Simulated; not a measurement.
# N2Li5P, PBE: a self-consistent calculation at fixed positions

Program: an electronic-structure code (development build), plane waves with its own PAW datasets. The cell is a known structure type with other elements put in, then strained and with its atoms displaced. It was generated, and needn't be a real material.

## Input

Lengths are in Å, energies in eV and positions fractional. Keys for the starting density, mixing and convergence are left out.

```yaml
crystal:
  lattice:
    - [3.86139, -0.083532, -0.036586]
    - [-0.083532, 3.878411, 0.009305]
    - [-0.050787, 0.012917, 5.276909]
  atoms:
    - { symbol: "N", position: [0.503827, 0.502759, 0.000237] }
    - { symbol: Li, position: [0.497916, 0.007338, 0.245596] }
    - { symbol: Li, position: [0.991869, 0.508331, 0.250499] }
    - { symbol: Li, position: [0.493712, 0.997279, 0.748115] }
    - { symbol: Li, position: [0.989963, 0.508039, 0.74966] }
    - { symbol: "N", position: [0.000725, 0.002748, 0.504568] }
    - { symbol: Li, position: [0.993981, 0.985593, 0.006302] }
    - { symbol: P, position: [0.507556, 0.499935, 0.508965] }
kpoints:
  mp_grid: { grid: [5, 5, 4], shift: [0.5, 0.0, 0.0] }
magnetization:
  spin_polarized: false
scf:
  occupations: { method: cold, width: 0.0535 }
  lower_state_search: "off"
hamiltonian:
  pseudopotentials: { kind: paw }
  xc: pbe
basis:
  ecutwfc: 420
```

## Result

- Free energy: -2545.8465 eV per cell, -318.2308 eV per atom (its zero depends on the PAW datasets)
- Energy extrapolated to zero smearing: -2545.8467 eV per cell
- Valence electrons: 30
- k-points at the start of the run: 51
- Spin: not polarised

Electrons near each atom are the smooth valence density's integral over a sphere (radii in Å: N 1.02, Li 1.40, P 1.39). The spheres may overlap, only waves up to 11 Å⁻¹ are summed, and the values aren't ionic charges.

| Atom | Electrons |
|---|---|
| N 1 | 4.52 |
| Li 2 | 3.21 |
| Li 3 | 3.25 |
| Li 4 | 3.31 |
| Li 5 | 3.33 |
| N 6 | 4.48 |
| Li 7 | 2.68 |
| P 8 | 4.43 |

Long-wave Fourier components of the smooth valence density, as its integral over the cell times exp(-iG·r), in electrons:

| h k l | d, Å | Re | Im |
|---|---|---|---|
| 0 0 1 | 5.276 | -1.31 | 0.24 |
| 0 1 0 | 3.876 | -0.76 | 0.36 |
| 1 0 0 | 3.858 | -0.72 | 0.43 |
| 1 0 -1 | 3.143 | -3.39 | 0.15 |
| 0 1 1 | 3.130 | -3.38 | 0.22 |
| 0 1 -1 | 3.117 | -3.14 | 0.36 |
| 1 0 1 | 3.087 | -3.32 | 0.01 |
| 1 -1 0 | 2.795 | 2.33 | -0.70 |
| 1 1 0 | 2.677 | 2.05 | -0.10 |
| 0 0 2 | 2.638 | 1.94 | -0.60 |
| 1 -1 -1 | 2.487 | 0.71 | -0.14 |
| 1 -1 1 | 2.453 | 0.68 | -0.03 |
| 1 1 -1 | 2.397 | 0.45 | 0.16 |
| 1 1 1 | 2.378 | 0.86 | 0.26 |

This state isn't known to be the ground state.
